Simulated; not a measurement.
# Ti4F4NbH2, RPBE: a self-consistent calculation at fixed positions

Program: an electronic-structure code (development build), plane waves with its own PAW datasets. The cell is a stack of two films. It was generated, and needn't be a real material.

## Input

Lengths are in Å, energies in eV and positions fractional. Keys for the starting density, mixing and convergence are left out.

```yaml
crystal:
  lattice:
    - [3.256594, -0.004787, 0.01229]
    - [1.632442, -2.841502, 0.056703]
    - [0.051944, -0.246736, 13.653906]
  atoms:
    - { symbol: Ti, position: [0.773153, 0.97436, 0.143439], spin: 1.0 }
    - { symbol: Ti, position: [0.087205, 0.307467, 0.332731], spin: 1.0 }
    - { symbol: Ti, position: [0.440874, 0.623415, 0.521561], spin: 1.0 }
    - { symbol: Ti, position: [0.735012, 0.975287, 0.719308], spin: 1.0 }
    - { symbol: F, position: [0.087484, 0.319269, 0.048994] }
    - { symbol: F, position: [0.41068, 0.649663, 0.236422] }
    - { symbol: F, position: [0.757905, 0.993786, 0.432123] }
    - { symbol: F, position: [0.086829, 0.31872, 0.619148] }
    - { symbol: Nb, position: [0.810928, 0.458899, 0.875291], spin: 1.0 }
    - { symbol: H, position: [0.139075, 0.78275, 0.923052] }
    - { symbol: H, position: [0.475275, 0.134083, 0.821837] }
kpoints:
  mp_grid: { grid: [6, 6, 2], shift: [0.5, 0.5, 0.5] }
magnetization:
  spin_polarized: true
scf:
  occupations: { method: methfessel_paxton, width: 0.1377 }
hamiltonian:
  pseudopotentials: { kind: paw }
  xc: rpbe
basis:
  ecutwfc: 420
```

## Result

- Free energy: -17847.6963 eV per cell, -1622.5178 eV per atom (its zero depends on the PAW datasets)
- Energy extrapolated to zero smearing: -17847.6963 eV per cell
- Valence electrons: 91
- k-points at the start of the run: 36
- Spin: collinear
- Total spin moment of the cell: about 2.9 μB

Electrons near each atom are the smooth valence density's integral over a sphere (radii in Å: Ti 1.40, F 0.96, Nb 1.40, H 0.66). The spheres may overlap, only waves up to 11 Å⁻¹ are summed, and the values aren't ionic charges. The spin moments are the program's own, from other spheres that don't overlap.

| Atom | Electrons | Spin moment, μB |
|---|---|---|
| Ti 1 | 10.81 | 1.33 |
| Ti 2 | 10.86 | -1.06 |
| Ti 3 | 10.91 | 1.29 |
| Ti 4 | 11.11 | 0.03 |
| F 5 | 6.70 | 0.03 |
| F 6 | 6.76 | 0.02 |
| F 7 | 6.76 | 0.02 |
| F 8 | 6.74 | 0.08 |
| Nb 9 | 11.42 | 0.03 |
| H 10 | 0.72 | 0.00 |
| H 11 | 0.80 | 0.00 |

Long-wave Fourier components of the smooth valence density, as its integral over the cell times exp(-iG·r), in electrons:

| h k l | d, Å | Re | Im |
|---|---|---|---|
| 0 0 1 | 13.647 | -6.29 | -3.13 |
| 0 0 2 | 6.824 | -3.85 | -1.73 |
| 0 0 3 | 4.549 | -5.88 | -0.80 |
| 0 0 4 | 3.412 | -5.49 | -0.79 |
| 0 1 0 | 2.838 | -1.53 | -5.97 |
| 1 1 0 | 2.828 | -5.39 | -1.41 |
| 1 0 0 | 2.821 | 6.71 | 9.97 |
| 0 1 1 | 2.798 | 0.50 | -3.79 |
| 1 1 1 | 2.783 | -3.50 | -4.54 |
| 1 0 -1 | 2.769 | 13.9 | 5.54 |
| 0 1 -1 | 2.759 | -0.98 | -1.72 |
| 1 0 1 | 2.757 | -1.13 | 4.85 |
| 1 1 -1 | 2.756 | -4.98 | 1.57 |
| 0 0 5 | 2.729 | -10.7 | -0.49 |

This state isn't known to be the ground state.
